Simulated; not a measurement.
# F12Pr4, PBE: a self-consistent calculation at fixed positions

Program: an electronic-structure code (development build), plane waves with its own PAW datasets. The cell is a known structure type with other elements put in, at an estimated volume. It was generated, and needn't be a real material.

## Input

Lengths are in Å, energies in eV and positions fractional. Keys for the starting density, mixing and convergence are left out.

```yaml
crystal:
  lattice:
    - [6.796611, 0.0, 0.0]
    - [0.0, 7.189585, 0.0]
    - [0.0, 0.0, 4.490691]
  atoms:
    - { symbol: F, position: [0.0205, 0.25, 0.923] }
    - { symbol: F, position: [0.4795, 0.75, 0.423] }
    - { symbol: F, position: [0.5205, 0.25, 0.577] }
    - { symbol: F, position: [0.9795, 0.75, 0.077] }
    - { symbol: Pr, position: [0.36608, 0.25, 0.06192] }
    - { symbol: Pr, position: [0.13392, 0.75, 0.56192] }
    - { symbol: Pr, position: [0.86608, 0.25, 0.43808] }
    - { symbol: Pr, position: [0.63392, 0.75, 0.93808] }
    - { symbol: F, position: [0.165, 0.066, 0.3906] }
    - { symbol: F, position: [0.335, 0.934, 0.8906] }
    - { symbol: F, position: [0.665, 0.434, 0.1094] }
    - { symbol: F, position: [0.835, 0.566, 0.6094] }
    - { symbol: F, position: [0.835, 0.934, 0.6094] }
    - { symbol: F, position: [0.665, 0.066, 0.1094] }
    - { symbol: F, position: [0.335, 0.566, 0.8906] }
    - { symbol: F, position: [0.165, 0.434, 0.3906] }
kpoints:
  mp_grid: { grid: [3, 3, 4], shift: [0.0, 0.5, 0.5] }
magnetization:
  spin_polarized: false
scf:
  occupations: { method: fermi_dirac }
  lower_state_search: "off"
hamiltonian:
  pseudopotentials: { kind: paw }
  xc: pbe
basis:
  ecutwfc: 420
```

## Result

- Free energy: -37466.5779 eV per cell, -2341.6611 eV per atom (its zero depends on the PAW datasets)
- Energy extrapolated to zero smearing: -37465.5465 eV per cell
- Valence electrons: 136
- k-points at the start of the run: 8
- Spin: not polarised

Electrons near each atom are the smooth valence density's integral over a sphere (radii in Å: F 0.96, Pr 1.40). The spheres may overlap, only waves up to 11 Å⁻¹ are summed, and the values aren't ionic charges.

| Atom | Electrons |
|---|---|
| F 1 | 6.72 |
| F 2 | 6.72 |
| F 3 | 6.72 |
| F 4 | 6.72 |
| Pr 5 | 10.31 |
| Pr 6 | 10.31 |
| Pr 7 | 10.31 |
| Pr 8 | 10.31 |
| F 9 | 6.73 |
| F 10 | 6.73 |
| F 11 | 6.73 |
| F 12 | 6.73 |
| F 13 | 6.73 |
| F 14 | 6.73 |
| F 15 | 6.73 |
| F 16 | 6.73 |

Long-wave Fourier components of the smooth valence density, as its integral over the cell times exp(-iG·r), in electrons:

| h k l | d, Å | Re | Im |
|---|---|---|---|
| 0 1 1 | 3.809 | -12.3 | 0.00 |
| 0 1 -1 | 3.809 | 12.3 | 0.00 |
| 1 0 1 | 3.747 | -15.6 | 0.00 |
| 1 0 -1 | 3.747 | -15.6 | 0.00 |
| 0 2 0 | 3.595 | -19.4 | 0.00 |
| 2 0 0 | 3.398 | -2.74 | 0.00 |
| 1 1 1 | 3.323 | -7.84 | 0.00 |
| 1 1 -1 | 3.323 | -7.84 | 0.00 |
| 1 -1 1 | 3.323 | 7.84 | 0.00 |
| 1 -1 -1 | 3.323 | 7.84 | 0.00 |
| 2 1 0 | 3.072 | 1.56 | 0.00 |
| 2 -1 0 | 3.072 | -1.56 | 0.00 |
| 2 0 1 | 2.710 | -13.4 | 0.00 |
| 2 0 -1 | 2.710 | 13.4 | 0.00 |

This state isn't known to be the ground state.
